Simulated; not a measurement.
# Cu2F4, r2SCAN: a self-consistent calculation at fixed positions

Program: an electronic-structure code (development build), plane waves with its own PAW datasets. The cell is a known structure type with other elements put in, at an estimated volume. It was generated, and needn't be a real material.

## Input

Lengths are in Å, energies in eV and positions fractional. Keys for the starting density, mixing and convergence are left out.

```yaml
crystal:
  lattice:
    - [4.927331, 0.0, 0.0]
    - [0.0, 4.927331, 0.0]
    - [0.0, 0.0, 3.36449397]
  atoms:
    - { symbol: Cu, position: [0.0, 0.0, 0.0] }
    - { symbol: Cu, position: [0.5, 0.5, 0.5] }
    - { symbol: F, position: [0.302, 0.302, 0.0] }
    - { symbol: F, position: [0.198, 0.802, 0.5] }
    - { symbol: F, position: [0.698, 0.698, 0.0] }
    - { symbol: F, position: [0.802, 0.198, 0.5] }
kpoints:
  mp_grid: { grid: [4, 4, 5], shift: [0.0, 0.0, 0.0] }
magnetization:
  spin_polarized: true
scf:
  occupations: { method: fermi_dirac }
hamiltonian:
  pseudopotentials: { kind: paw }
  xc: r2scan
basis:
  ecutwfc: 500
```

## Result

- Free energy: -16499.7150 eV per cell, -2749.9525 eV per atom (its zero depends on the PAW datasets)
- Energy extrapolated to zero smearing: -16499.6705 eV per cell
- Valence electrons: 66
- k-points at the start of the run: 18
- Spin: collinear
- Total spin moment of the cell: about 2.0 μB

Electrons near each atom are the smooth valence density's integral over a sphere (radii in Å: Cu 1.40, F 0.96). The spheres may overlap, only waves up to 11 Å⁻¹ are summed, and the values aren't ionic charges. The spin moments are the program's own, from other spheres that don't overlap.

| Atom | Electrons | Spin moment, μB |
|---|---|---|
| Cu 1 | 18.02 | 0.78 |
| Cu 2 | 18.02 | 0.78 |
| F 3 | 6.69 | 0.12 |
| F 4 | 6.69 | 0.12 |
| F 5 | 6.69 | 0.12 |
| F 6 | 6.69 | 0.12 |

Long-wave Fourier components of the smooth valence density, as its integral over the cell times exp(-iG·r), in electrons:

| h k l | d, Å | Re | Im |
|---|---|---|---|
| 1 1 0 | 3.484 | 32.7 | 0.00 |
| 1 -1 0 | 3.484 | 32.7 | 0.00 |
| 0 1 1 | 2.779 | 21.0 | 0.00 |
| 0 1 -1 | 2.779 | 21.0 | 0.00 |
| 1 0 1 | 2.779 | 21.0 | 0.00 |
| 1 0 -1 | 2.779 | 21.0 | 0.00 |
| 0 2 0 | 2.464 | 10.9 | 0.00 |
| 2 0 0 | 2.464 | 10.9 | 0.00 |
| 1 1 1 | 2.420 | -17.1 | 0.00 |
| 1 1 -1 | 2.420 | -17.1 | 0.00 |
| 1 -1 1 | 2.420 | 17.1 | 0.00 |
| 1 -1 -1 | 2.420 | 17.1 | 0.00 |
| 1 2 0 | 2.204 | 10.2 | 0.00 |
| 1 -2 0 | 2.204 | -10.2 | 0.00 |

This state isn't known to be the ground state.
